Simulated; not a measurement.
# PtH, PBE: a self-consistent calculation at fixed positions

Program: an electronic-structure code (development build), plane waves with its own PAW datasets. The cell is a known structure type with other elements put in, at an estimated volume. It was generated, and needn't be a real material.

## Input

Lengths are in Å, energies in eV and positions fractional. Keys for the starting density, mixing and convergence are left out.

```yaml
crystal:
  lattice:
    - [0.0, 2.059441, 2.059441]
    - [2.059441, 0.0, 2.059441]
    - [2.059441, 2.059441, 0.0]
  atoms:
    - { symbol: Pt, position: [0.0, 0.0, 0.0] }
    - { symbol: H, position: [0.5, 0.5, 0.5] }
kpoints:
  mp_grid: { grid: [7, 7, 7], shift: [0.0, 0.0, 0.0] }
magnetization:
  spin_polarized: false
scf:
  occupations: { method: fermi_dirac }
  lower_state_search: "off"
hamiltonian:
  pseudopotentials: { kind: paw }
  xc: pbe
basis:
  ecutwfc: 420
```

## Result

- Free energy: -12538.3410 eV per cell, -6269.1705 eV per atom (its zero depends on the PAW datasets)
- Energy extrapolated to zero smearing: -12538.3281 eV per cell
- Valence electrons: 19
- k-points at the start of the run: 20
- Spin: not polarised

Electrons near each atom are the smooth valence density's integral over a sphere (radii in Å: Pt 1.40, H 0.66). The spheres may overlap, only waves up to 11 Å⁻¹ are summed, and the values aren't ionic charges.

| Atom | Electrons |
|---|---|
| Pt 1 | 17.11 |
| H 2 | 0.61 |

Long-wave Fourier components of the smooth valence density, as the integral over the cell of the density times exp(-iG·r), in electrons:

| h k l | d, Å | Re | Im |
|---|---|---|---|
| 0 0 1 | 2.378 | 7.90 | 0.00 |
| 0 1 0 | 2.378 | 7.90 | 0.00 |
| 1 0 0 | 2.378 | 7.90 | 0.00 |
| 1 1 1 | 2.378 | 7.90 | 0.00 |
| 0 1 1 | 2.059 | 7.09 | 0.00 |
| 1 0 1 | 2.059 | 7.09 | 0.00 |
| 1 1 0 | 2.059 | 7.09 | 0.00 |
| 1 2 1 | 1.456 | 3.25 | 0.00 |
| 2 1 1 | 1.456 | 3.25 | 0.00 |
| 0 1 -1 | 1.456 | 3.25 | 0.00 |
| 1 0 -1 | 1.456 | 3.25 | 0.00 |
| 1 1 2 | 1.456 | 3.25 | 0.00 |
| 1 -1 0 | 1.456 | 3.25 | 0.00 |
| 0 1 2 | 1.242 | 1.60 | 0.00 |

This state isn't known to be the ground state.
